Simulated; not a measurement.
# Be4, a composed functional: a self-consistent calculation at fixed positions

Program: an electronic-structure code (development build), plane waves with its own PAW datasets. The cell is a slab in vacuum. It was generated, and needn't be a real material.

## Input

Lengths are in Å, energies in eV and positions fractional. Keys for the starting density, mixing and convergence are left out.

```yaml
crystal:
  lattice:
    - [2.312301, 0.0, 0.0]
    - [-0.008426, -3.580098, 0.0]
    - [0.0, 0.0, 19.4404487]
  atoms:
    - { symbol: Be, position: [0.922875, 0.211023, 0.45095362] }
    - { symbol: Be, position: [0.54588, 0.262745, 0.56276729] }
    - { symbol: Be, position: [0.510748, 0.664406, 0.43723271] }
    - { symbol: Be, position: [0.914293, 0.771556, 0.53668694] }
kpoints:
  mp_grid: { grid: [8, 5, 1], shift: [0.5, 0.5, 0.0] }
magnetization:
  spin_polarized: false
scf:
  occupations: { method: fermi_dirac }
  lower_state_search: "off"
hamiltonian:
  pseudopotentials: { kind: paw }
  xc: { exchange: rpbe, correlation: pbe }
efield:
  axis: 3
  dipole_correction: true
basis:
  ecutwfc: 420
```

## Result

- Free energy: -372.4970 eV per cell, -93.1243 eV per atom (its zero depends on the PAW datasets)
- Energy extrapolated to zero smearing: -372.4834 eV per cell
- Valence electrons: 8
- k-points at the start of the run: 20
- Spin: not polarised

Electrons near each atom are the smooth valence density's integral over a sphere (radii in Å: Be 1.31). The spheres may overlap, only waves up to 11 Å⁻¹ are summed, and the values aren't ionic charges.

| Atom | Electrons |
|---|---|
| Be 1 | 2.14 |
| Be 2 | 1.93 |
| Be 3 | 2.10 |
| Be 4 | 2.14 |

Long-wave Fourier components of the smooth valence density, as its integral over the cell times exp(-iG·r), in electrons:

| h k l | d, Å | Re | Im |
|---|---|---|---|
| 0 0 1 | 19.440 | -7.33 | -0.15 |
| 0 0 2 | 9.720 | 5.57 | 0.24 |
| 0 0 3 | 6.480 | -3.33 | -0.25 |
| 0 0 4 | 4.860 | 1.25 | 0.20 |
| 0 0 5 | 3.888 | 0.25 | -0.10 |
| 0 1 0 | 3.580 | -0.20 | -0.08 |
| 0 1 1 | 3.521 | 0.25 | 0.17 |
| 0 1 -1 | 3.521 | 0.10 | -0.06 |
| 0 1 2 | 3.360 | -0.21 | -0.20 |
| 0 1 -2 | 3.360 | 0.02 | 0.21 |
| 0 0 6 | 3.240 | -1.04 | 0.00 |
| 0 1 3 | 3.134 | 0.11 | 0.16 |
| 0 1 -3 | 3.134 | -0.10 | -0.31 |
| 0 1 4 | 2.882 | 0.02 | -0.09 |

This state isn't known to be the ground state.
